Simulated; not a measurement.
# S8Cu4Al4, PBE: a self-consistent calculation at fixed positions

Program: an electronic-structure code (development build), plane waves with its own PAW datasets. The cell is a slab in vacuum. It was generated, and needn't be a real material.

## Input

Lengths are in Å, energies in eV and positions fractional. Keys for the starting density, mixing and convergence are left out.

```yaml
crystal:
  lattice:
    - [6.513234, 0.0, 0.0]
    - [0.02992, -7.524093, 0.0]
    - [0.0, 0.0, 14.787649]
  atoms:
    - { symbol: S, position: [0.604451, 0.560791, 0.075893] }
    - { symbol: S, position: [0.277481, 0.054958, 0.285603] }
    - { symbol: S, position: [0.129147, 0.310384, 0.074785] }
    - { symbol: S, position: [0.768078, 0.794527, 0.28133] }
    - { symbol: S, position: [0.62713, 0.052955, 0.081914] }
    - { symbol: S, position: [0.272694, 0.542948, 0.285624] }
    - { symbol: S, position: [0.108503, 0.820692, 0.082414] }
    - { symbol: S, position: [0.771886, 0.313941, 0.286357] }
    - { symbol: Cu, position: [0.798766, 0.298851, 0.140532] }
    - { symbol: Cu, position: [0.439353, 0.799843, 0.333681] }
    - { symbol: Cu, position: [0.287867, 0.567789, 0.138674] }
    - { symbol: Cu, position: [0.922854, 0.052856, 0.335144] }
    - { symbol: Al, position: [0.76835, 0.801473, 0.132793] }
    - { symbol: Al, position: [0.443019, 0.293871, 0.338091] }
    - { symbol: Al, position: [0.28233, 0.060837, 0.124887] }
    - { symbol: Al, position: [0.930394, 0.540944, 0.339325] }
kpoints:
  mp_grid: { grid: [3, 3, 1], shift: [0.5, 0.5, 0.0] }
magnetization:
  spin_polarized: false
scf:
  occupations: { method: fermi_dirac }
  lower_state_search: "off"
hamiltonian:
  pseudopotentials: { kind: paw }
  xc: pbe
basis:
  ecutwfc: 420
```

## Result

- Free energy: -35873.9870 eV per cell, -2242.1242 eV per atom (its zero depends on the PAW datasets)
- Energy extrapolated to zero smearing: -35873.8995 eV per cell
- Valence electrons: 136
- k-points at the start of the run: 5
- Spin: not polarised

Electrons near each atom are the smooth valence density's integral over a sphere (radii in Å: S 1.32, Cu 1.40, Al 1.40). The spheres may overlap, only waves up to 11 Å⁻¹ are summed, and the values aren't ionic charges.

| Atom | Electrons |
|---|---|
| S 1 | 5.33 |
| S 2 | 5.48 |
| S 3 | 5.34 |
| S 4 | 5.54 |
| S 5 | 5.42 |
| S 6 | 5.49 |
| S 7 | 5.42 |
| S 8 | 5.63 |
| Cu 9 | 18.63 |
| Cu 10 | 18.53 |
| Cu 11 | 18.72 |
| Cu 12 | 18.42 |
| Al 13 | 2.53 |
| Al 14 | 2.21 |
| Al 15 | 2.39 |
| Al 16 | 2.23 |

Long-wave Fourier components of the smooth valence density, as its integral over the cell times exp(-iG·r), in electrons:

| h k l | d, Å | Re | Im |
|---|---|---|---|
| 0 0 1 | 14.788 | 21.6 | -103 |
| 0 1 0 | 7.524 | 0.41 | 1.21 |
| 0 0 2 | 7.394 | -33.8 | -13.2 |
| 0 1 1 | 6.706 | -19.8 | -12.0 |
| 0 1 -1 | 6.706 | -23.6 | -7.76 |
| 1 0 0 | 6.513 | -0.28 | 1.40 |
| 1 0 1 | 5.961 | 2.30 | -1.07 |
| 1 0 -1 | 5.961 | -0.65 | -1.72 |
| 0 1 2 | 5.274 | -21.5 | 31.3 |
| 0 1 -2 | 5.274 | 10.2 | -37.9 |
| 1 1 0 | 4.934 | 38.0 | -10.2 |
| 0 0 3 | 4.929 | 17.5 | -23.0 |
| 1 -1 0 | 4.915 | -16.4 | 39.0 |
| 1 0 2 | 4.887 | -1.30 | -2.94 |

This state isn't known to be the ground state.
